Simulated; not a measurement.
# Sb4Os2, r2SCANh: a self-consistent calculation at fixed positions

Program: an electronic-structure code (development build), plane waves with its own PAW datasets. The cell is strained, with displaced atoms. It was generated, and needn't be a real material.

## Input

Lengths are in Å, energies in eV and positions fractional. Keys for the starting density, mixing and convergence are left out.

```yaml
crystal:
  lattice:
    - [5.978106, 0.00067, 0.002555]
    - [0.000753, 6.726519, -0.000656]
    - [0.001381, -0.000315, 3.229457]
  atoms:
    - { symbol: Sb, position: [0.17903, 0.339485, 0.017718] }
    - { symbol: Sb, position: [0.825772, 0.636448, 0.979929] }
    - { symbol: Sb, position: [0.682286, 0.144493, 0.494219] }
    - { symbol: Sb, position: [0.317609, 0.873808, 0.503372] }
    - { symbol: Os, position: [0.992211, 0.017749, 0.977072] }
    - { symbol: Os, position: [0.470929, 0.506194, 0.513053] }
kpoints:
  mp_grid: { grid: [2, 2, 4], shift: [0, 0, 0] }
magnetization:
  spin_polarized: false
scf:
  occupations: { method: fermi_dirac }
hamiltonian:
  pseudopotentials: { kind: paw }
  xc: r2scanh
basis:
  ecutwfc: 500
```

## Result

The hybrid ran on the mesh above. Its free energy and density were then corrected to a 3×3×6 mesh, by adding the change that an r2SCAN run showed between the two meshes.

- Free energy: -48788.4451 eV per cell, -8131.4075 eV per atom (its zero depends on the PAW datasets)
- Valence electrons: 92
- k-points at the start of the run: 12
- Spin: not polarised

Electrons near each atom are the smooth valence density's integral over a sphere (radii in Å: Sb 1.40, Os 1.40). The spheres may overlap, only waves up to 11 Å⁻¹ are summed, and the values aren't ionic charges.

| Atom | Electrons |
|---|---|
| Sb 1 | 13.39 |
| Sb 2 | 13.15 |
| Sb 3 | 13.29 |
| Sb 4 | 13.25 |
| Os 5 | 15.11 |
| Os 6 | 14.90 |

Long-wave Fourier components of the smooth valence density, as its integral over the cell times exp(-iG·r), in electrons:

| h k l | d, Å | Re | Im |
|---|---|---|---|
| 0 1 0 | 6.726 | 1.59 | -3.20 |
| 1 0 0 | 5.978 | 1.04 | -2.01 |
| 1 1 0 | 4.469 | 11.4 | -0.88 |
| 1 -1 0 | 4.468 | 12.6 | 2.50 |
| 0 2 0 | 3.363 | 11.9 | -3.62 |
| 0 0 1 | 3.229 | -0.17 | 2.25 |
| 2 0 0 | 2.989 | -4.85 | 4.42 |
| 1 2 0 | 2.932 | 28.8 | -2.74 |
| 1 -2 0 | 2.931 | -31.4 | 1.30 |
| 0 1 -1 | 2.912 | -2.17 | -1.74 |
| 0 1 1 | 2.911 | -5.94 | -1.18 |
| 1 0 1 | 2.842 | 30.4 | 2.59 |
| 1 0 -1 | 2.840 | 32.9 | 1.21 |
| 2 1 0 | 2.732 | -20.4 | -2.08 |

This state isn't known to be the ground state.
